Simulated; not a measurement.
# RhSe, r2SCAN: a self-consistent calculation at fixed positions

Program: an electronic-structure code (development build), plane waves with its own PAW datasets. The cell is a known structure type with other elements put in, at an estimated volume. It was generated, and needn't be a real material.

## Input

Lengths are in Å, energies in eV and positions fractional. Keys for the starting density, mixing and convergence are left out.

```yaml
crystal:
  lattice:
    - [0.0, 2.722049, 2.722049]
    - [2.722049, 0.0, 2.722049]
    - [2.722049, 2.722049, 0.0]
  atoms:
    - { symbol: Rh, position: [0.0, 0.0, 0.0] }
    - { symbol: Se, position: [0.25, 0.25, 0.25] }
kpoints:
  mp_grid: { grid: [6, 6, 6], shift: [0.0, 0.0, 0.0] }
magnetization:
  spin_polarized: false
scf:
  occupations: { method: fermi_dirac }
  lower_state_search: "off"
hamiltonian:
  pseudopotentials: { kind: paw }
  xc: r2scan
basis:
  ecutwfc: 500
```

## Result

- Free energy: -11893.6983 eV per cell, -5946.8491 eV per atom (its zero depends on the PAW datasets)
- Energy extrapolated to zero smearing: -11893.6752 eV per cell
- Valence electrons: 33
- k-points at the start of the run: 16
- Spin: not polarised

Electrons near each atom are the smooth valence density's integral over a sphere (radii in Å: Rh 1.40, Se 1.40). The spheres may overlap, only waves up to 11 Å⁻¹ are summed, and the values aren't ionic charges.

| Atom | Electrons |
|---|---|
| Rh 1 | 16.49 |
| Se 2 | 15.46 |

Long-wave Fourier components of the smooth valence density, as its integral over the cell times exp(-iG·r), in electrons:

| h k l | d, Å | Re | Im |
|---|---|---|---|
| 0 0 1 | 3.143 | 11.1 | -11.1 |
| 0 1 0 | 3.143 | 11.1 | -11.1 |
| 1 0 0 | 3.143 | 11.1 | -11.1 |
| 1 1 1 | 3.143 | 11.1 | 11.1 |
| 0 1 1 | 2.722 | -0.32 | 0.00 |
| 1 0 1 | 2.722 | -0.32 | 0.00 |
| 1 1 0 | 2.722 | -0.32 | 0.00 |
| 0 1 -1 | 1.925 | 13.8 | 0.00 |
| 1 0 -1 | 1.925 | 13.8 | 0.00 |
| 1 1 2 | 1.925 | 13.8 | 0.00 |
| 1 2 1 | 1.925 | 13.8 | 0.00 |
| 1 -1 0 | 1.925 | 13.8 | 0.00 |
| 2 1 1 | 1.925 | 13.8 | 0.00 |
| 0 1 2 | 1.641 | 4.64 | 6.23 |

This state isn't known to be the ground state.
